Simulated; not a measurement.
# CoO, a composed functional: a self-consistent calculation at fixed positions

Program: an electronic-structure code (development build), plane waves with its own PAW datasets. The cell is a known structure type with other elements put in, then strained and with its atoms displaced. It was generated, and needn't be a real material.

## Input

Lengths are in Å, energies in eV and positions fractional. Keys for the starting density, mixing and convergence are left out.

```yaml
crystal:
  lattice:
    - [0.01425, 2.055912, 2.073115]
    - [1.981287, 0.030061, 2.057304]
    - [2.02142, 2.080234, -0.010072]
  atoms:
    - { symbol: Co, position: [0.008964, 0.987681, 0.997228] }
    - { symbol: O, position: [0.533757, 0.477728, 0.475784] }
kpoints:
  mp_grid: { grid: [5, 5, 5], shift: [0, 0, 0] }
magnetization:
  spin_polarized: false
scf:
  occupations: { method: gaussian, width: 0.0302 }
hamiltonian:
  pseudopotentials: { kind: paw }
  xc:
    exchange: hjs_pbesol
    correlation: pbesol
    exx: { coeff: 0.233, omega: 0.184 }
basis:
  ecutwfc: 420
```

## Result

The hybrid ran on the mesh above. Its free energy and density were then corrected to a 8×8×7 mesh, by adding the change that a PBEsol run showed between the two meshes.

- Free energy: -5660.8820 eV per cell, -2830.4410 eV per atom (its zero depends on the PAW datasets)
- Valence electrons: 23
- k-points at the start of the run: 63
- Spin: not polarised

Electrons near each atom are the smooth valence density's integral over a sphere (radii in Å: Co 1.39, O 0.95). The spheres may overlap, only waves up to 11 Å⁻¹ are summed, and the values aren't ionic charges.

| Atom | Electrons |
|---|---|
| Co 1 | 17.11 |
| O 2 | 5.76 |

Long-wave Fourier components of the smooth valence density, as its integral over the cell times exp(-iG·r), in electrons:

| h k l | d, Å | Re | Im |
|---|---|---|---|
| 0 0 1 | 2.383 | 7.36 | -0.38 |
| 1 1 1 | 2.367 | 7.30 | 0.12 |
| 1 0 0 | 2.344 | 7.32 | 0.16 |
| 0 1 0 | 2.320 | 7.22 | 0.33 |
| 1 1 0 | 2.070 | 13.0 | -0.01 |
| 1 0 1 | 2.053 | 12.9 | -0.56 |
| 0 1 1 | 1.994 | 12.5 | 1.77 |
| 2 1 1 | 1.460 | 8.46 | -0.34 |
| 0 1 -1 | 1.455 | 8.43 | 0.39 |
| 1 1 2 | 1.450 | 8.50 | 0.76 |
| 1 0 -1 | 1.445 | 8.37 | -1.09 |
| 1 2 1 | 1.427 | 8.25 | 1.12 |
| 1 -1 0 | 1.411 | 8.03 | -1.42 |
| 1 1 -1 | 1.250 | 4.33 | 0.27 |

This state isn't known to be the ground state.
